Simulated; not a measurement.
# TlTa2S7, a composed functional: a self-consistent calculation at fixed positions

Program: an electronic-structure code (development build), plane waves with its own PAW datasets. The system is an isolated atom, molecule or cluster in a periodic box.

## Input

Lengths are in Å, energies in eV and positions fractional. Keys for the starting density, mixing and convergence are left out.

```yaml
crystal:
  lattice:
    - [18.656532, 0.0, 0.0]
    - [0.0, 14.750333, 0.0]
    - [0.0, 0.0, 12.848688]
  atoms:
    - { symbol: Tl, position: [0.510868928, 0.545433348, 0.478325714] }
    - { symbol: Ta, position: [0.681585081, 0.412500031, 0.524410772] }
    - { symbol: S, position: [0.573265593, 0.386312457, 0.594698684] }
    - { symbol: S, position: [0.668512047, 0.549465289, 0.426607943] }
    - { symbol: S, position: [0.764603563, 0.446002478, 0.658200022] }
    - { symbol: S, position: [0.721927987, 0.297734383, 0.414628167] }
    - { symbol: S, position: [0.42569902, 0.702265617, 0.579451546] }
    - { symbol: Ta, position: [0.343529419, 0.680532994, 0.441890125] }
    - { symbol: S, position: [0.389019644, 0.564104253, 0.341799978] }
    - { symbol: S, position: [0.235396437, 0.64401538, 0.50818168] }
kpoints:
  mp_grid: { grid: [1, 1, 1], shift: [0.0, 0.0, 0.0] }
magnetization:
  spin_polarized: true
scf:
  occupations: { method: methfessel_paxton, width: 0.0822 }
hamiltonian:
  pseudopotentials: { kind: paw }
  xc: { exchange: { slater: 0.45, pbe: 0.55 }, correlation: lyp }
basis:
  ecutwfc: 420
```

## Result

- Free energy: -36956.4157 eV per cell, -3695.6416 eV per atom (its zero depends on the PAW datasets)
- Energy extrapolated to zero smearing: -36956.4107 eV per cell
- Valence electrons: 81
- k-points at the start of the run: 1
- Spin: collinear
- Total spin moment of the cell: about 3.0 μB

Electrons near each atom are the smooth valence density's integral over a sphere (radii in Å: Tl 1.40, Ta 1.40, S 1.32). The spheres may overlap, only waves up to 11 Å⁻¹ are summed, and the values aren't ionic charges. The spin moments are the program's own, from other spheres that don't overlap.

| Atom | Electrons | Spin moment, μB |
|---|---|---|
| Tl 1 | 11.13 | 0.07 |
| Ta 2 | 11.33 | -0.07 |
| S 3 | 5.25 | 0.19 |
| S 4 | 5.09 | 0.39 |
| S 5 | 5.05 | 0.50 |
| S 6 | 5.09 | 0.44 |
| S 7 | 5.14 | 0.10 |
| Ta 8 | 11.20 | 0.00 |
| S 9 | 5.21 | 0.09 |
| S 10 | 5.19 | 0.11 |

Long-wave Fourier components of the smooth valence density, as its integral over the cell times exp(-iG·r), in electrons:

| h k l | d, Å | Re | Im |
|---|---|---|---|
| 1 0 0 | 18.657 | -42.7 | 9.06 |
| 0 1 0 | 14.750 | -55.9 | 11.1 |
| 0 0 1 | 12.849 | -67.9 | -3.23 |
| 1 1 0 | 11.571 | 60.8 | -21.6 |
| 1 -1 0 | 11.571 | 0.06 | -2.13 |
| 1 0 1 | 10.582 | 29.0 | -3.10 |
| 1 0 -1 | 10.582 | 44.2 | -10.5 |
| 0 1 1 | 9.688 | 52.1 | -8.73 |
| 0 1 -1 | 9.688 | 40.6 | -12.0 |
| 2 0 0 | 9.328 | -11.8 | -0.94 |
| 1 1 1 | 8.598 | -48.1 | 12.4 |
| 1 1 -1 | 8.598 | -55.9 | 23.4 |
| 1 -1 1 | 8.598 | 10.7 | -0.99 |
| 1 -1 -1 | 8.598 | -11.3 | 4.13 |

This state isn't known to be the ground state.
